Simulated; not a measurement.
# Sn4Ni4Y4, a composed functional: a self-consistent calculation at fixed positions

Program: an electronic-structure code (development build), plane waves with its own PAW datasets. The cell is strained, with displaced atoms. It was generated, and needn't be a real material.

## Input

Lengths are in Å, energies in eV and positions fractional. Keys for the starting density, mixing and convergence are left out.

```yaml
crystal:
  lattice:
    - [6.97777, -0.007353, -0.263373]
    - [-0.004584, 4.291125, -0.084253]
    - [-0.283306, -0.145377, 7.28198]
  atoms:
    - { symbol: Sn, position: [0.319035, 0.242204, 0.403649] }
    - { symbol: Sn, position: [0.208614, 0.765401, 0.93136] }
    - { symbol: Sn, position: [0.806416, 0.26398, 0.08627] }
    - { symbol: Sn, position: [0.715107, 0.760084, 0.587112] }
    - { symbol: Ni, position: [0.190671, 0.268531, 0.075832] }
    - { symbol: Ni, position: [0.331898, 0.786121, 0.56782] }
    - { symbol: Ni, position: [0.6886, 0.250685, 0.410573] }
    - { symbol: Ni, position: [0.813989, 0.729601, 0.913541] }
    - { symbol: "Y", position: [0.005018, 0.280516, 0.726734] }
    - { symbol: "Y", position: [0.508215, 0.745658, 0.214181] }
    - { symbol: "Y", position: [0.509874, 0.218885, 0.76219] }
    - { symbol: "Y", position: [0.991215, 0.746316, 0.300789] }
kpoints:
  mp_grid: { grid: [3, 4, 3], shift: [0.0, 0.5, 0.0] }
magnetization:
  spin_polarized: false
scf:
  occupations: { method: fermi_dirac }
  lower_state_search: "off"
hamiltonian:
  pseudopotentials: { kind: paw }
  xc: { exchange: { b88: 0.26, rpw86: 0.74 }, correlation: lyp }
basis:
  ecutwfc: 420
```

## Result

- Free energy: -63218.3665 eV per cell, -5268.1972 eV per atom (its zero depends on the PAW datasets)
- Energy extrapolated to zero smearing: -63218.2580 eV per cell
- Valence electrons: 172
- k-points at the start of the run: 18
- Spin: not polarised

Electrons near each atom are the smooth valence density's integral over a sphere (radii in Å: Sn 1.40, Ni 1.38, Y 1.40). The spheres may overlap, only waves up to 11 Å⁻¹ are summed, and the values aren't ionic charges.

| Atom | Electrons |
|---|---|
| Sn 1 | 12.82 |
| Sn 2 | 12.74 |
| Sn 3 | 12.78 |
| Sn 4 | 12.84 |
| Ni 5 | 18.04 |
| Ni 6 | 17.99 |
| Ni 7 | 18.02 |
| Ni 8 | 18.00 |
| Y 9 | 9.10 |
| Y 10 | 9.14 |
| Y 11 | 9.17 |
| Y 12 | 9.08 |

Long-wave Fourier components of the smooth valence density, as its integral over the cell times exp(-iG·r), in electrons:

| h k l | d, Å | Re | Im |
|---|---|---|---|
| 0 0 1 | 7.262 | -0.60 | -2.31 |
| 1 0 0 | 6.962 | -2.34 | 2.55 |
| 1 0 -1 | 5.230 | 31.0 | -3.66 |
| 1 0 1 | 4.844 | 27.0 | -1.00 |
| 0 1 0 | 4.289 | 0.57 | -0.17 |
| 0 1 -1 | 3.759 | 15.8 | -3.60 |
| 1 -1 0 | 3.659 | -4.61 | -4.46 |
| 1 1 0 | 3.644 | -7.15 | -4.63 |
| 0 0 2 | 3.631 | 26.5 | 2.68 |
| 0 1 1 | 3.630 | -29.3 | 1.38 |
| 2 0 0 | 3.481 | -43.8 | 6.42 |
| 1 1 -1 | 3.358 | -18.4 | 4.36 |
| 1 0 -2 | 3.326 | 15.0 | -7.23 |
| 1 -1 -1 | 3.276 | 15.7 | 3.20 |

This state isn't known to be the ground state.
